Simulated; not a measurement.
# F6CrAg, PBE with spin-orbit coupling: a self-consistent calculation at fixed positions

Program: an electronic-structure code (development build), plane waves with its own PAW datasets. The cell is a known structure type with other elements put in, at an estimated volume. It was generated, and needn't be a real material.

## Input

Lengths are in Å, energies in eV and positions fractional. Keys for the starting density, mixing and convergence are left out.

```yaml
crystal:
  lattice:
    - [5.140665, 0.0, 0.0]
    - [-2.451021, 4.51986, 0.0]
    - [-0.125309, -2.9858, 4.799379]
  atoms:
    - { symbol: F, position: [0.5802, 0.4397, 0.7236] }
    - { symbol: F, position: [0.4198, 0.5603, 0.2764] }
    - { symbol: Cr, position: [0.5, 0.0, 0.5], spin: 3, spin_axis: [-0.02216, -0.52811, 0.84889] }
    - { symbol: F, position: [0.2685, 0.8775, 0.7277] }
    - { symbol: F, position: [0.7315, 0.1225, 0.2723] }
    - { symbol: F, position: [0.8632, 0.1258, 0.7329] }
    - { symbol: F, position: [0.1368, 0.8742, 0.2671] }
    - { symbol: Ag, position: [0.0, 0.0, 0.0] }
kpoints:
  mp_grid: { grid: [4, 5, 4], shift: [0.5, 0.0, 0.5] }
magnetization:
  noncollinear: true
  spin_orbit: true
scf:
  occupations: { method: fermi_dirac, width: 0.1113 }
hamiltonian:
  pseudopotentials: { kind: paw_fr }
  xc: pbe
basis:
  ecutwfc: 420
```

## Result

- Free energy: -15820.0832 eV per cell, -1977.5104 eV per atom (its zero depends on the PAW datasets)
- Energy extrapolated to zero smearing: -15819.9861 eV per cell
- Valence electrons: 75
- k-points at the start of the run: 40
- Spin: spinor wavefunctions
- Total spin moment of the cell: about (0.5, -0.7, 0.7) μB

Electrons near each atom are the smooth valence density's integral over a sphere (radii in Å: F 0.96, Cr 1.40, Ag 1.40). The spheres may overlap, only waves up to 11 Å⁻¹ are summed, and the values aren't ionic charges. The spin moments are the program's own, under a smooth weight round each atom that overlaps its neighbours', so an atom can show some of a neighbour's spin and they needn't add up to the total.

| Atom | Electrons | Spin moment (x, y, z), μB |
|---|---|---|
| F 1 | 6.67 | 0.04, -0.05, 0.05 |
| F 2 | 6.67 | 0.04, -0.05, 0.05 |
| Cr 3 | 14.58 | 0.78, -1.00, 1.01 |
| F 4 | 6.68 | 0.02, -0.03, 0.03 |
| F 5 | 6.68 | 0.02, -0.03, 0.03 |
| F 6 | 6.68 | 0.01, -0.02, 0.02 |
| F 7 | 6.68 | 0.01, -0.02, 0.02 |
| Ag 8 | 17.89 | -0.23, 0.27, -0.27 |

Long-wave Fourier components of the smooth valence density, as its integral over the cell times exp(-iG·r), in electrons:

| h k l | d, Å | Re | Im |
|---|---|---|---|
| 0 0 1 | 4.799 | -0.88 | 0.00 |
| 0 1 -1 | 4.305 | -0.80 | 0.00 |
| 1 -1 0 | 4.236 | 1.49 | 0.00 |
| 0 1 0 | 3.838 | 30.6 | 0.00 |
| 1 0 -1 | 3.837 | 28.7 | 0.00 |
| 1 -1 1 | 3.747 | 29.3 | 0.00 |
| 0 1 -2 | 2.808 | 16.2 | 0.00 |
| 1 0 1 | 2.808 | 19.0 | 0.00 |
| 1 -1 -1 | 2.806 | 16.6 | 0.00 |
| 1 1 -1 | 2.630 | 7.65 | 0.00 |
| 1 -2 1 | 2.570 | 5.55 | 0.00 |
| 2 -1 0 | 2.569 | 4.24 | 0.00 |
| 0 1 1 | 2.435 | 6.15 | 0.00 |
| 1 0 -2 | 2.435 | 5.23 | 0.00 |

This state isn't known to be the ground state.
